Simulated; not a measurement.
# CdF6Cr, r2SCAN +U: a self-consistent calculation at fixed positions

Program: an electronic-structure code (development build), plane waves with its own PAW datasets. The cell is a crystal's, with a point defect. It was generated, and needn't be a real material.

## Input

Lengths are in Å, energies in eV and positions fractional. Keys for the starting density, mixing and convergence are left out.

```yaml
crystal:
  lattice:
    - [2.577104, 4.399334, -0.044672]
    - [-2.575896, 4.398637, -0.079475]
    - [0.031365, -2.998081, 4.709126]
  atoms:
    - { symbol: Cd, position: [0.519748, 0.447861, 0.454931] }
    - { symbol: F, position: [0.034852, 0.001648, 0.999405] }
    - { symbol: F, position: [0.236563, 0.594915, 0.770439] }
    - { symbol: F, position: [0.917054, 0.232065, 0.75768] }
    - { symbol: F, position: [0.619543, 0.917686, 0.795492] }
    - { symbol: F, position: [0.803746, 0.365644, 0.245439] }
    - { symbol: Cr, position: [0.042728, 0.716123, 0.162387] }
    - { symbol: F, position: [0.343406, 0.127037, 0.226335] }
kpoints:
  mp_grid: { grid: [4, 4, 4], shift: [0.5, 0.0, 0.0] }
magnetization:
  spin_polarized: true
scf:
  occupations: { method: fermi_dirac, width: 0.0112 }
hamiltonian:
  pseudopotentials: { kind: paw }
  xc: r2scan
  hubbard:
    projectors: all-electron-ortho-atomic
    sites: [{ species: Cr, l: d, u_eff: 6.67 }]
total_charge: 1
basis:
  ecutwfc: 500
```

## Result

- Free energy: -16500.4067 eV per cell, -2062.5508 eV per atom (its zero depends on the PAW datasets)
- Energy extrapolated to zero smearing: -16500.4060 eV per cell
- Valence electrons: 75
- k-points at the start of the run: 32
- Spin: collinear
- Total spin moment of the cell: about 1.0 μB

Electrons near each atom are the smooth valence density's integral over a sphere (radii in Å: Cd 1.40, F 0.96, Cr 1.40). The spheres may overlap, only waves up to 11 Å⁻¹ are summed, and the values aren't ionic charges. The spin moments are the program's own, from other spheres that don't overlap.

| Atom | Electrons | Spin moment, μB |
|---|---|---|
| Cd 1 | 19.02 | -0.06 |
| F 2 | 6.49 | -0.92 |
| F 3 | 6.49 | -0.51 |
| F 4 | 6.51 | -0.52 |
| F 5 | 6.55 | -0.31 |
| F 6 | 6.63 | -0.27 |
| Cr 7 | 12.47 | 3.20 |
| F 8 | 6.71 | -0.32 |

Eigenvalues of the Hubbard occupation matrices (spin up; spin down):

- Cr 7 3d: 0.07 0.97 0.98 0.98 0.99; 0.01 0.01 0.02 0.04 0.05

Long-wave Fourier components of the smooth valence density, as its integral over the cell times exp(-iG·r), in electrons:

| h k l | d, Å | Re | Im |
|---|---|---|---|
| 0 0 1 | 4.666 | 0.29 | -7.93 |
| 1 0 0 | 4.235 | 0.29 | -0.37 |
| 1 1 -1 | 4.230 | -12.4 | 2.85 |
| 0 1 0 | 4.205 | -10.2 | -3.27 |
| 0 1 -1 | 3.797 | 21.7 | 3.52 |
| 1 0 -1 | 3.758 | 25.8 | -2.98 |
| 1 1 0 | 3.677 | 18.4 | 7.43 |
| 1 1 -2 | 2.777 | 11.6 | -4.49 |
| 1 0 1 | 2.747 | 18.2 | -4.96 |
| 0 1 1 | 2.716 | 14.9 | 14.0 |
| 1 -1 0 | 2.576 | 1.57 | -7.20 |
| 2 1 -1 | 2.549 | -0.54 | -3.36 |
| 1 2 -1 | 2.548 | -0.50 | -2.62 |
| 0 1 -2 | 2.397 | -10.2 | 4.14 |

This state isn't known to be the ground state.
